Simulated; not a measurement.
# Mo6Tl2Se6, r2SCAN: a self-consistent calculation at fixed positions

Program: an electronic-structure code (development build), plane waves with its own PAW datasets. The cell is a known structure type with other elements put in, at an estimated volume. It was generated, and needn't be a real material.

## Input

Lengths are in Å, energies in eV and positions fractional. Keys for the starting density, mixing and convergence are left out.

```yaml
crystal:
  lattice:
    - [9.081415, 0.0, 0.0]
    - [-4.540708, 7.864739, 0.0]
    - [0.0, 0.0, 4.414523]
  atoms:
    - { symbol: Mo, position: [0.176, 0.138, 0.25] }
    - { symbol: Mo, position: [0.038, 0.176, 0.75] }
    - { symbol: Mo, position: [0.862, 0.038, 0.25] }
    - { symbol: Mo, position: [0.824, 0.862, 0.75] }
    - { symbol: Mo, position: [0.962, 0.824, 0.25] }
    - { symbol: Mo, position: [0.138, 0.962, 0.75] }
    - { symbol: Tl, position: [0.6667, 0.3333, 0.25] }
    - { symbol: Tl, position: [0.3334, 0.6667, 0.75] }
    - { symbol: Se, position: [0.068, 0.369, 0.25] }
    - { symbol: Se, position: [0.699, 0.068, 0.75] }
    - { symbol: Se, position: [0.631, 0.699, 0.25] }
    - { symbol: Se, position: [0.932, 0.631, 0.75] }
    - { symbol: Se, position: [0.301, 0.932, 0.25] }
    - { symbol: Se, position: [0.369, 0.301, 0.75] }
kpoints:
  mp_grid: { grid: [3, 3, 4], shift: [0.0, 0.0, 0.0] }
magnetization:
  spin_polarized: false
scf:
  occupations: { method: fermi_dirac }
  lower_state_search: "off"
hamiltonian:
  pseudopotentials: { kind: paw }
  xc: r2scan
basis:
  ecutwfc: 500
```

## Result

- Free energy: -85598.8945 eV per cell, -6114.2068 eV per atom (its zero depends on the PAW datasets)
- Energy extrapolated to zero smearing: -85598.8421 eV per cell
- Valence electrons: 206
- k-points at the start of the run: 15
- Spin: not polarised

Electrons near each atom are the smooth valence density's integral over a sphere (radii in Å: Mo 1.40, Tl 1.40, Se 1.40). The spheres may overlap, only waves up to 11 Å⁻¹ are summed, and the values aren't ionic charges.

| Atom | Electrons |
|---|---|
| Mo 1 | 13.09 |
| Mo 2 | 13.09 |
| Mo 3 | 13.09 |
| Mo 4 | 13.09 |
| Mo 5 | 13.09 |
| Mo 6 | 13.09 |
| Tl 7 | 11.13 |
| Tl 8 | 11.13 |
| Se 9 | 15.12 |
| Se 10 | 15.12 |
| Se 11 | 15.12 |
| Se 12 | 15.12 |
| Se 13 | 15.12 |
| Se 14 | 15.12 |

Long-wave Fourier components of the smooth valence density, as its integral over the cell times exp(-iG·r), in electrons:

| h k l | d, Å | Re | Im |
|---|---|---|---|
| 0 1 0 | 7.865 | 38.4 | 0.00 |
| 1 -1 0 | 7.865 | 38.4 | 0.00 |
| 1 0 0 | 7.865 | 38.4 | 0.00 |
| 1 -2 0 | 4.541 | -1.60 | -0.01 |
| 1 1 0 | 4.541 | -1.60 | -0.01 |
| 2 -1 0 | 4.541 | -1.60 | -0.01 |
| 0 2 0 | 3.932 | -11.3 | 0.00 |
| 2 -2 0 | 3.932 | -11.3 | 0.01 |
| 2 0 0 | 3.932 | -11.3 | 0.01 |
| 0 1 1 | 3.850 | -1.12 | 0.00 |
| 0 1 -1 | 3.850 | 1.12 | 0.00 |
| 1 -1 1 | 3.850 | -1.12 | 0.00 |
| 1 -1 -1 | 3.850 | 1.12 | 0.00 |
| 1 0 1 | 3.850 | 1.12 | 0.00 |

This state isn't known to be the ground state.
